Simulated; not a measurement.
# Bi2O6Al2, PBE: a self-consistent calculation at fixed positions

Program: an electronic-structure code (development build), plane waves with its own PAW datasets. The cell matches entry 4002369 of the Crystallography Open Database, at 1.044 times its volume per atom.

## Input

Lengths are in Å, energies in eV and positions fractional. Keys for the starting density, mixing and convergence are left out.

```yaml
crystal:
  lattice:
    - [2.726217, 4.721941, 0.0]
    - [-2.726217, 4.721941, 0.0]
    - [0.0, -3.147961, 4.528379]
  atoms:
    - { symbol: Bi, position: [0.0, 0.0, 0.0] }
    - { symbol: Bi, position: [0.5, 0.5, 0.5] }
    - { symbol: O, position: [0.4907, 0.4354, 0.8743] }
    - { symbol: O, position: [0.9482, 0.4907, 0.8743] }
    - { symbol: O, position: [0.4354, 0.9482, 0.8743] }
    - { symbol: O, position: [0.4482, 0.9354, 0.3743] }
    - { symbol: O, position: [0.9354, 0.9907, 0.3743] }
    - { symbol: O, position: [0.9907, 0.4482, 0.3743] }
    - { symbol: Al, position: [0.2222, 0.2222, 0.6666] }
    - { symbol: Al, position: [0.7222, 0.7222, 0.1666] }
kpoints:
  mp_grid: { grid: [4, 4, 4], shift: [0.0, 0.0, 0.5] }
magnetization:
  spin_polarized: false
scf:
  occupations: { method: fermi_dirac }
  lower_state_search: "off"
hamiltonian:
  pseudopotentials: { kind: paw }
  xc: pbe
basis:
  ecutwfc: 420
```

## Result

- Free energy: -29278.3266 eV per cell, -2927.8327 eV per atom (its zero depends on the PAW datasets)
- Energy extrapolated to zero smearing: -29278.3266 eV per cell
- Valence electrons: 72
- k-points at the start of the run: 10
- Spin: not polarised

Electrons near each atom are the smooth valence density's integral over a sphere (radii in Å: Bi 1.40, O 0.95, Al 1.40). The spheres may overlap, only waves up to 11 Å⁻¹ are summed, and the values aren't ionic charges.

| Atom | Electrons |
|---|---|
| Bi 1 | 12.63 |
| Bi 2 | 12.63 |
| O 3 | 5.74 |
| O 4 | 5.74 |
| O 5 | 5.74 |
| O 6 | 5.74 |
| O 7 | 5.74 |
| O 8 | 5.74 |
| Al 9 | 3.48 |
| Al 10 | 3.48 |

Long-wave Fourier components of the smooth valence density, as its integral over the cell times exp(-iG·r), in electrons:

| h k l | d, Å | Re | Im |
|---|---|---|---|
| 1 0 -1 | 3.877 | 9.67 | 6.71 |
| 0 1 -1 | 3.877 | 9.67 | 6.71 |
| 1 1 0 | 3.877 | 9.67 | -6.71 |
| 1 0 1 | 2.757 | 9.73 | -6.21 |
| 1 1 -2 | 2.757 | 9.73 | 6.21 |
| 0 1 1 | 2.757 | 9.73 | -6.21 |
| 1 -1 0 | 2.726 | 5.97 | 0.00 |
| 2 1 -1 | 2.726 | 5.97 | 0.00 |
| 1 2 -1 | 2.726 | 5.97 | 0.00 |
| 1 -1 1 | 2.336 | 3.61 | -3.54 |
| 1 -1 -1 | 2.336 | -3.61 | -3.54 |
| 2 1 -2 | 2.336 | 3.61 | 3.54 |
| 1 2 -2 | 2.336 | -3.61 | -3.54 |
| 2 1 0 | 2.336 | -3.61 | 3.54 |

This state isn't known to be the ground state.
